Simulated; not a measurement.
# TbTmCd6, PBE: a self-consistent calculation at fixed positions

Program: an electronic-structure code (development build), plane waves with its own PAW datasets. The cell is a crystal's, with a point defect. It was generated, and needn't be a real material.

## Input

Lengths are in Å, energies in eV and positions fractional. Keys for the starting density, mixing and convergence are left out.

```yaml
crystal:
  lattice:
    - [6.499177, 0.014257, -0.004916]
    - [-3.237241, 5.589692, -0.024597]
    - [-0.003676, -0.023365, 4.815963]
  atoms:
    - { symbol: Tb, position: [0.326465, 0.666254, 0.247742] }
    - { symbol: Tm, position: [0.671963, 0.340587, 0.752749] }
    - { symbol: Cd, position: [0.837198, 0.679882, 0.250739] }
    - { symbol: Cd, position: [0.161649, 0.831085, 0.746039] }
    - { symbol: Cd, position: [0.334356, 0.169439, 0.254072] }
    - { symbol: Cd, position: [0.157997, 0.328942, 0.751007] }
    - { symbol: Cd, position: [0.828977, 0.168327, 0.237475] }
    - { symbol: Cd, position: [0.670694, 0.829178, 0.747016] }
kpoints:
  mp_grid: { grid: [3, 3, 4], shift: [0.5, 0.5, 0.5] }
magnetization:
  spin_polarized: false
scf:
  occupations: { method: fermi_dirac }
  lower_state_search: "off"
hamiltonian:
  pseudopotentials: { kind: paw }
  xc: pbe
basis:
  ecutwfc: 420
```

## Result

- Free energy: -72378.5854 eV per cell, -9047.3232 eV per atom (its zero depends on the PAW datasets)
- Energy extrapolated to zero smearing: -72377.9465 eV per cell
- Valence electrons: 162
- k-points at the start of the run: 18
- Spin: not polarised

Electrons near each atom are the smooth valence density's integral over a sphere (radii in Å: Tb 1.40, Tm 1.40, Cd 1.40). The spheres may overlap, only waves up to 11 Å⁻¹ are summed, and the values aren't ionic charges.

| Atom | Electrons |
|---|---|
| Tb 1 | 16.94 |
| Tm 2 | 20.93 |
| Cd 3 | 18.86 |
| Cd 4 | 18.85 |
| Cd 5 | 18.84 |
| Cd 6 | 18.84 |
| Cd 7 | 18.85 |
| Cd 8 | 18.84 |

Long-wave Fourier components of the smooth valence density, as its integral over the cell times exp(-iG·r), in electrons:

| h k l | d, Å | Re | Im |
|---|---|---|---|
| 1 0 0 | 5.631 | 2.19 | 4.61 |
| 1 -1 0 | 5.610 | 0.22 | -4.10 |
| 0 1 0 | 5.597 | -0.69 | -2.54 |
| 0 0 1 | 4.816 | 0.74 | 4.15 |
| 1 0 -1 | 3.671 | 2.31 | 1.89 |
| 0 1 -1 | 3.668 | -0.51 | 2.10 |
| 1 -1 1 | 3.660 | -0.26 | 0.15 |
| 1 0 1 | 3.649 | -1.32 | 0.93 |
| 1 -1 -1 | 3.648 | -1.83 | 2.79 |
| 0 1 1 | 3.633 | 0.11 | -5.13 |
| 2 -1 0 | 3.250 | 0.40 | 1.73 |
| 1 1 0 | 3.242 | 0.48 | 0.83 |
| 1 -2 0 | 3.230 | 0.48 | -1.99 |
| 2 0 0 | 2.816 | -51.8 | -4.22 |

This state isn't known to be the ground state.
